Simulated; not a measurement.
# Te2, r2SCAN: a self-consistent calculation at fixed positions

Program: an electronic-structure code (development build), plane waves with its own PAW datasets. The system is an isolated atom, molecule or cluster in a periodic box.

## Input

Lengths are in Å, energies in eV and positions fractional. Keys for the starting density, mixing and convergence are left out.

```yaml
crystal:
  lattice:
    - [8.746281, 0.0, 0.0]
    - [0.0, 9.676924, 0.0]
    - [0.0, 0.0, 14.416999]
  atoms:
    - { symbol: Te, position: [0.435963, 0.455102, 0.932547] }
    - { symbol: Te, position: [0.466449, 0.54811, 0.736616] }
kpoints:
  mp_grid: { grid: [1, 1, 1], shift: [0.0, 0.0, 0.0] }
magnetization:
  spin_polarized: false
scf:
  occupations: { method: fermi_dirac, width: 0.0171 }
  lower_state_search: "off"
hamiltonian:
  pseudopotentials: { kind: paw }
  xc: r2scan
basis:
  ecutwfc: 500
```

## Result

- Free energy: -13986.8304 eV per cell, -6993.4152 eV per atom (its zero depends on the PAW datasets)
- Energy extrapolated to zero smearing: -13986.8067 eV per cell
- Valence electrons: 32
- k-points at the start of the run: 1
- Spin: not polarised

Electrons near each atom are the smooth valence density's integral over a sphere (radii in Å: Te 1.40). The spheres may overlap, only waves up to 11 Å⁻¹ are summed, and the values aren't ionic charges.

| Atom | Electrons |
|---|---|
| Te 1 | 13.84 |
| Te 2 | 13.84 |

Long-wave Fourier components of the smooth valence density, as its integral over the cell times exp(-iG·r), in electrons:

| h k l | d, Å | Re | Im |
|---|---|---|---|
| 0 0 1 | 14.417 | 12.9 | 21.9 |
| 0 1 0 | 9.677 | -28.7 | 0.29 |
| 1 0 0 | 8.746 | -28.1 | -8.88 |
| 0 1 1 | 8.035 | -14.3 | -23.7 |
| 0 1 -1 | 8.035 | -9.01 | 15.7 |
| 1 0 1 | 7.478 | -5.58 | -24.4 |
| 1 0 -1 | 7.478 | -16.3 | 14.6 |
| 0 0 2 | 7.208 | -4.72 | 8.47 |
| 1 1 0 | 6.489 | 24.6 | 7.53 |
| 1 -1 0 | 6.489 | 25.9 | 8.50 |
| 1 1 1 | 5.917 | 6.14 | 25.7 |
| 1 1 -1 | 5.917 | 10.8 | -9.94 |
| 1 -1 1 | 5.917 | 3.99 | 18.3 |
| 1 -1 -1 | 5.917 | 18.6 | -16.4 |

This state isn't known to be the ground state.
